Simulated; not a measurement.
# SiNb3N, a composed functional: a self-consistent calculation at fixed positions

Program: an electronic-structure code (development build), plane waves with its own PAW datasets. The cell is a known structure type with other elements put in, at an estimated volume. It was generated, and needn't be a real material.

## Input

Lengths are in Å, energies in eV and positions fractional. Keys for the starting density, mixing and convergence are left out.

```yaml
crystal:
  lattice:
    - [3.975377, 0.0, 0.0]
    - [0.0, 3.975377, 0.0]
    - [0.0, 0.0, 3.975377]
  atoms:
    - { symbol: Si, position: [0.0, 0.0, 0.0], spin: 0.0 }
    - { symbol: Nb, position: [0.0, 0.5, 0.5], spin: 1.0 }
    - { symbol: Nb, position: [0.5, 0.0, 0.5], spin: 1.0 }
    - { symbol: Nb, position: [0.5, 0.5, 0.0], spin: -1.0 }
    - { symbol: "N", position: [0.5, 0.5, 0.5], spin: 0.0 }
kpoints:
  mp_grid: { grid: [3, 3, 3], shift: [0, 0, 0] }
magnetization:
  spin_polarized: true
scf:
  occupations: { method: fermi_dirac }
hamiltonian:
  pseudopotentials: { kind: paw }
  xc: { exchange: pbesol, correlation: pbesol, exx: { coeff: 0.233 } }
basis:
  ecutwfc: 420
```

## Result

The hybrid ran on the mesh above. Its free energy and density were then corrected to a 5×5×5 mesh, by adding the change that a PBEsol run showed between the two meshes.

- Free energy: -14543.9861 eV per cell, -2908.7972 eV per atom (its zero depends on the PAW datasets)
- Valence electrons: 48
- k-points at the start of the run: 6
- Spin: collinear
- Total spin moment of the cell: about -0.2 μB

Electrons near each atom are the smooth valence density's integral over a sphere (radii in Å: Si 1.40, Nb 1.40, N 1.02). The spheres may overlap, only waves up to 11 Å⁻¹ are summed, and the values aren't ionic charges. The spin moments are the program's own, from other spheres that don't overlap.

| Atom | Electrons | Spin moment, μB |
|---|---|---|
| Si 1 | 3.68 | 0.00 |
| Nb 2 | 12.17 | -0.03 |
| Nb 3 | 12.17 | -0.03 |
| Nb 4 | 12.18 | -0.01 |
| N 5 | 5.67 | -0.01 |

Long-wave Fourier components of the smooth valence density, as its integral over the cell times exp(-iG·r), in electrons:

| h k l | d, Å | Re | Im |
|---|---|---|---|
| 0 0 1 | 3.975 | -10.9 | 0.00 |
| 0 1 0 | 3.975 | -10.8 | 0.00 |
| 1 0 0 | 3.975 | -10.8 | 0.00 |
| 0 1 1 | 2.811 | -2.21 | 0.00 |
| 0 1 -1 | 2.811 | -2.21 | 0.00 |
| 1 0 1 | 2.811 | -2.21 | 0.00 |
| 1 0 -1 | 2.811 | -2.21 | 0.00 |
| 1 1 0 | 2.811 | -2.20 | 0.00 |
| 1 -1 0 | 2.811 | -2.20 | 0.00 |
| 1 1 1 | 2.295 | 11.8 | 0.00 |
| 1 1 -1 | 2.295 | 11.8 | 0.00 |
| 1 -1 1 | 2.295 | 11.8 | 0.00 |
| 1 -1 -1 | 2.295 | 11.8 | 0.00 |
| 0 0 2 | 1.988 | 13.1 | 0.00 |

This state isn't known to be the ground state.
